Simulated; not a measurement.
# Pd8Si8Th4, r2SCAN: a self-consistent calculation at fixed positions

Program: an electronic-structure code (development build), plane waves with its own PAW datasets. The cell is strained, with displaced atoms. It was generated, and needn't be a real material.

## Input

Lengths are in Å, energies in eV and positions fractional. Keys for the starting density, mixing and convergence are left out.

```yaml
crystal:
  lattice:
    - [2.160964, 2.102686, 4.950026]
    - [6.32198, -2.032225, -4.911849]
    - [2.150969, 6.570259, -5.056476]
  atoms:
    - { symbol: Pd, position: [0.261172, 0.094254, 0.649243] }
    - { symbol: Pd, position: [0.682941, 0.561988, 0.582388] }
    - { symbol: Pd, position: [0.908314, 0.301656, 0.125127] }
    - { symbol: Pd, position: [0.433675, 0.797824, 0.137297] }
    - { symbol: Pd, position: [0.604721, 0.1857, 0.870588] }
    - { symbol: Pd, position: [0.024145, 0.648591, 0.865168] }
    - { symbol: Pd, position: [0.337285, 0.439299, 0.380948] }
    - { symbol: Pd, position: [0.801605, 0.948865, 0.327796] }
    - { symbol: Si, position: [0.187039, 0.150625, 0.325018] }
    - { symbol: Si, position: [0.676725, 0.659792, 0.299012] }
    - { symbol: Si, position: [0.984534, 0.429294, 0.823001] }
    - { symbol: Si, position: [0.527492, 0.896993, 0.792921] }
    - { symbol: Si, position: [0.565787, 0.136108, 0.132836] }
    - { symbol: Si, position: [0.100038, 0.586216, 0.259521] }
    - { symbol: Si, position: [0.28806, 0.321529, 0.713358] }
    - { symbol: Si, position: [0.751083, 0.86667, 0.645489] }
    - { symbol: Th, position: [0.000722, 0.98651, 0.019184] }
    - { symbol: Th, position: [0.538938, 0.48562, 0.011567] }
    - { symbol: Th, position: [0.790025, 0.292373, 0.509089] }
    - { symbol: Th, position: [0.246612, 0.731898, 0.520138] }
kpoints:
  mp_grid: { grid: [3, 3, 3], shift: [0.5, 0.5, 0.0] }
magnetization:
  spin_polarized: false
scf:
  occupations: { method: gaussian, width: 0.0997 }
  lower_state_search: "off"
hamiltonian:
  pseudopotentials: { kind: paw }
  xc: r2scan
basis:
  ecutwfc: 500
```

## Result

- Free energy: -113985.5666 eV per cell, -5699.2783 eV per atom (its zero depends on the PAW datasets)
- Energy extrapolated to zero smearing: -113985.5475 eV per cell
- Valence electrons: 224
- k-points at the start of the run: 14
- Spin: not polarised

Electrons near each atom are the smooth valence density's integral over a sphere (radii in Å: Pd 1.40, Si 1.40, Th 1.40). The spheres may overlap, only waves up to 11 Å⁻¹ are summed, and the values aren't ionic charges.

| Atom | Electrons |
|---|---|
| Pd 1 | 17.68 |
| Pd 2 | 17.69 |
| Pd 3 | 17.88 |
| Pd 4 | 17.76 |
| Pd 5 | 17.80 |
| Pd 6 | 17.73 |
| Pd 7 | 18.00 |
| Pd 8 | 17.73 |
| Si 9 | 3.49 |
| Si 10 | 4.38 |
| Si 11 | 4.70 |
| Si 12 | 3.69 |
| Si 13 | 4.49 |
| Si 14 | 4.21 |
| Si 15 | 3.95 |
| Si 16 | 3.61 |
| Th 17 | 8.46 |
| Th 18 | 8.53 |
| Th 19 | 8.55 |
| Th 20 | 8.53 |

Long-wave Fourier components of the smooth valence density, as its integral over the cell times exp(-iG·r), in electrons:

| h k l | d, Å | Re | Im |
|---|---|---|---|
| 0 0 1 | 8.006 | -0.24 | -4.20 |
| 0 1 0 | 7.401 | -8.78 | -6.11 |
| 0 1 1 | 6.648 | 16.0 | -4.76 |
| 1 0 0 | 5.505 | -7.38 | 11.5 |
| 1 -1 0 | 5.183 | -6.22 | 1.08 |
| 1 -1 -1 | 4.970 | -90.5 | 11.7 |
| 0 1 -1 | 4.710 | 2.33 | -0.49 |
| 1 0 -1 | 4.589 | 2.92 | 8.26 |
| 1 0 1 | 4.486 | 13.0 | 8.54 |
| 0 1 2 | 4.145 | -18.7 | -8.71 |
| 0 0 2 | 4.003 | 4.91 | -3.62 |
| 1 -1 1 | 3.917 | 16.1 | -5.89 |
| 1 1 0 | 3.914 | 9.20 | -0.36 |
| 0 2 1 | 3.888 | 20.4 | -1.54 |

This state isn't known to be the ground state.
